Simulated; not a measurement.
# Ir4Sr2, a composed functional: a self-consistent calculation at fixed positions

Program: an electronic-structure code (development build), plane waves with its own PAW datasets. The cell is strained, with displaced atoms. It was generated, and needn't be a real material.

## Input

Lengths are in Å, energies in eV and positions fractional. Keys for the starting density, mixing and convergence are left out.

```yaml
crystal:
  lattice:
    - [0.002425, 3.997686, 3.795334]
    - [3.897474, 0.026839, 3.770921]
    - [3.869115, 3.944914, 0.055198]
  atoms:
    - { symbol: Ir, position: [0.649119, 0.586508, 0.62349] }
    - { symbol: Ir, position: [0.149256, 0.604717, 0.627173] }
    - { symbol: Ir, position: [0.624998, 0.623886, 0.118413] }
    - { symbol: Ir, position: [0.609742, 0.134445, 0.636715] }
    - { symbol: Sr, position: [0.950546, 0.996075, 0.097759] }
    - { symbol: Sr, position: [0.303136, 0.237036, 0.237183] }
kpoints:
  mp_grid: { grid: [4, 4, 4], shift: [0.0, 0.0, 0.0] }
magnetization:
  spin_polarized: false
scf:
  occupations: { method: tetrahedron }
  lower_state_search: "off"
hamiltonian:
  pseudopotentials: { kind: paw }
  xc: { exchange: pbe, correlation: pbe }
basis:
  ecutwfc: 420
```

## Result

- Free energy: -54830.0698 eV per cell, -9138.3450 eV per atom (its zero depends on the PAW datasets)
- Valence electrons: 88
- k-points at the start of the run: 36
- Spin: not polarised

Electrons near each atom are the smooth valence density's integral over a sphere (radii in Å: Ir 1.40, Sr 1.40). The spheres may overlap, only waves up to 11 Å⁻¹ are summed, and the values aren't ionic charges.

| Atom | Electrons |
|---|---|
| Ir 1 | 16.03 |
| Ir 2 | 15.98 |
| Ir 3 | 16.01 |
| Ir 4 | 16.07 |
| Sr 5 | 8.32 |
| Sr 6 | 8.27 |

Long-wave Fourier components of the smooth valence density, as its integral over the cell times exp(-iG·r), in electrons:

| h k l | d, Å | Re | Im |
|---|---|---|---|
| 1 1 1 | 4.493 | -12.2 | -12.7 |
| 1 0 0 | 4.488 | -15.3 | 13.4 |
| 0 1 0 | 4.451 | -15.0 | 7.72 |
| 0 0 1 | 4.407 | -11.4 | 9.09 |
| 1 0 1 | 3.957 | -0.01 | -0.36 |
| 0 1 1 | 3.882 | 4.51 | -4.00 |
| 1 1 0 | 3.755 | 0.90 | 3.44 |
| 1 -1 0 | 2.780 | 7.49 | -2.96 |
| 1 1 2 | 2.762 | 6.56 | -6.93 |
| 2 1 1 | 2.752 | 7.75 | 1.28 |
| 1 2 1 | 2.710 | 8.25 | -2.22 |
| 0 1 -1 | 2.696 | 6.72 | 5.86 |
| 1 0 -1 | 2.688 | 5.71 | 3.28 |
| 2 0 1 | 2.387 | 18.3 | 10.2 |

This state isn't known to be the ground state.
